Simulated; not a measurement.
# H4Ti2Fe2, a composed functional: a self-consistent calculation at fixed positions

Program: an electronic-structure code (development build), plane waves with its own PAW datasets. The cell matches entry 1525207 of the Crystallography Open Database, at 1.001 times its volume per atom.

## Input

Lengths are in Å, energies in eV and positions fractional. Keys for the starting density, mixing and convergence are left out.

```yaml
crystal:
  lattice:
    - [4.709098, 0.0, 0.0]
    - [-0.576625, 4.662578, 0.0]
    - [0.0, 0.0, 2.835661]
  atoms:
    - { symbol: H, position: [0.0, 0.0, 0.0] }
    - { symbol: Ti, position: [0.274, 0.231, 0.5] }
    - { symbol: Ti, position: [0.726, 0.769, 0.5] }
    - { symbol: H, position: [0.5, 0.0, 0.0] }
    - { symbol: H, position: [0.0, 0.5, 0.5] }
    - { symbol: H, position: [0.5, 0.5, 0.0] }
    - { symbol: Fe, position: [0.2, 0.736, 0.0] }
    - { symbol: Fe, position: [0.8, 0.264, 0.0] }
kpoints:
  mp_grid: { grid: [4, 4, 6], shift: [0.5, 0.5, 0.5] }
magnetization:
  spin_polarized: false
scf:
  occupations: { method: fermi_dirac, width: 0.051 }
  lower_state_search: "off"
hamiltonian:
  pseudopotentials: { kind: paw }
  xc: { exchange: r2scan, correlation: pbesol }
basis:
  ecutwfc: 500
```

## Result

- Free energy: -14060.9696 eV per cell, -1757.6212 eV per atom (its zero depends on the PAW datasets)
- Energy extrapolated to zero smearing: -14060.9480 eV per cell
- Valence electrons: 60
- k-points at the start of the run: 24
- Spin: not polarised

Electrons near each atom are the smooth valence density's integral over a sphere (radii in Å: H 0.66, Ti 1.40, Fe 1.40). The spheres may overlap, only waves up to 11 Å⁻¹ are summed, and the values aren't ionic charges.

| Atom | Electrons |
|---|---|
| H 1 | 0.79 |
| Ti 2 | 11.08 |
| Ti 3 | 11.08 |
| H 4 | 0.74 |
| H 5 | 0.71 |
| H 6 | 0.71 |
| Fe 7 | 16.15 |
| Fe 8 | 16.15 |

Long-wave Fourier components of the smooth valence density, as its integral over the cell times exp(-iG·r), in electrons:

| h k l | d, Å | Re | Im |
|---|---|---|---|
| 1 0 0 | 4.673 | 5.72 | 0.00 |
| 0 1 0 | 4.663 | -0.15 | 0.00 |
| 1 -1 0 | 3.524 | -8.61 | 0.00 |
| 1 1 0 | 3.115 | 6.65 | 0.00 |
| 0 0 1 | 2.836 | 9.61 | 0.00 |
| 1 0 1 | 2.424 | 6.87 | 0.00 |
| 1 0 -1 | 2.424 | 6.87 | 0.00 |
| 0 1 1 | 2.423 | -2.09 | 0.00 |
| 0 1 -1 | 2.423 | -2.09 | 0.00 |
| 2 0 0 | 2.337 | -24.6 | 0.00 |
| 0 2 0 | 2.331 | -28.1 | 0.00 |
| 1 -1 1 | 2.209 | -27.3 | 0.00 |
| 1 -1 -1 | 2.209 | -27.3 | 0.00 |
| 2 -1 0 | 2.200 | -13.8 | 0.00 |

This state isn't known to be the ground state.
